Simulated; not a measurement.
# Tl6As4, PBE: a self-consistent calculation at fixed positions

Program: an electronic-structure code (development build), plane waves with its own PAW datasets. The cell is a known structure type with other elements put in, at an estimated volume. It was generated, and needn't be a real material.

## Input

Lengths are in Å, energies in eV and positions fractional. Keys for the starting density, mixing and convergence are left out.

```yaml
crystal:
  lattice:
    - [6.449045, 0.0, 0.0]
    - [0.0, 6.449045, 0.0]
    - [0.0, 0.0, 6.449045]
  atoms:
    - { symbol: Tl, position: [0.0, 0.5, 0.5] }
    - { symbol: Tl, position: [0.0, 0.5, 0.0] }
    - { symbol: Tl, position: [0.5, 0.0, 0.5] }
    - { symbol: Tl, position: [0.0, 0.0, 0.5] }
    - { symbol: Tl, position: [0.5, 0.0, 0.0] }
    - { symbol: Tl, position: [0.5, 0.5, 0.0] }
    - { symbol: As, position: [0.25, 0.25, 0.25] }
    - { symbol: As, position: [0.25, 0.75, 0.75] }
    - { symbol: As, position: [0.75, 0.75, 0.25] }
    - { symbol: As, position: [0.75, 0.25, 0.75] }
kpoints:
  mp_grid: { grid: [3, 3, 3], shift: [0.5, 0.5, 0.5] }
magnetization:
  spin_polarized: false
scf:
  occupations: { method: fermi_dirac, width: 0.0729 }
  lower_state_search: "off"
hamiltonian:
  pseudopotentials: { kind: paw }
  xc: pbe
basis:
  ecutwfc: 420
```

## Result

- Free energy: -88085.5245 eV per cell, -8808.5524 eV per atom (its zero depends on the PAW datasets)
- Energy extrapolated to zero smearing: -88085.5099 eV per cell
- Valence electrons: 138
- k-points at the start of the run: 4
- Spin: not polarised

Electrons near each atom are the smooth valence density's integral over a sphere (radii in Å: Tl 1.40, As 1.40). The spheres may overlap, only waves up to 11 Å⁻¹ are summed, and the values aren't ionic charges.

| Atom | Electrons |
|---|---|
| Tl 1 | 11.38 |
| Tl 2 | 11.38 |
| Tl 3 | 11.38 |
| Tl 4 | 11.38 |
| Tl 5 | 11.38 |
| Tl 6 | 11.38 |
| As 7 | 14.06 |
| As 8 | 14.06 |
| As 9 | 14.06 |
| As 10 | 14.06 |

Long-wave Fourier components of the smooth valence density, as its integral over the cell times exp(-iG·r), in electrons:

| h k l | d, Å | Re | Im |
|---|---|---|---|
| 0 1 1 | 4.560 | -19.0 | 0.00 |
| 0 1 -1 | 4.560 | -19.0 | 0.00 |
| 1 0 1 | 4.560 | -19.0 | 0.00 |
| 1 0 -1 | 4.560 | -19.0 | 0.00 |
| 1 1 0 | 4.560 | -19.0 | 0.00 |
| 1 -1 0 | 4.560 | -19.0 | 0.00 |
| 1 1 1 | 3.723 | 0.00 | 45.7 |
| 1 1 -1 | 3.723 | 0.00 | -45.7 |
| 1 -1 1 | 3.723 | 0.00 | -45.7 |
| 1 -1 -1 | 3.723 | 0.00 | 45.7 |
| 0 0 2 | 3.224 | 2.58 | 0.00 |
| 0 2 0 | 3.224 | 2.58 | 0.00 |
| 2 0 0 | 3.224 | 2.58 | 0.00 |
| 1 1 2 | 2.633 | -11.8 | 0.00 |

This state isn't known to be the ground state.
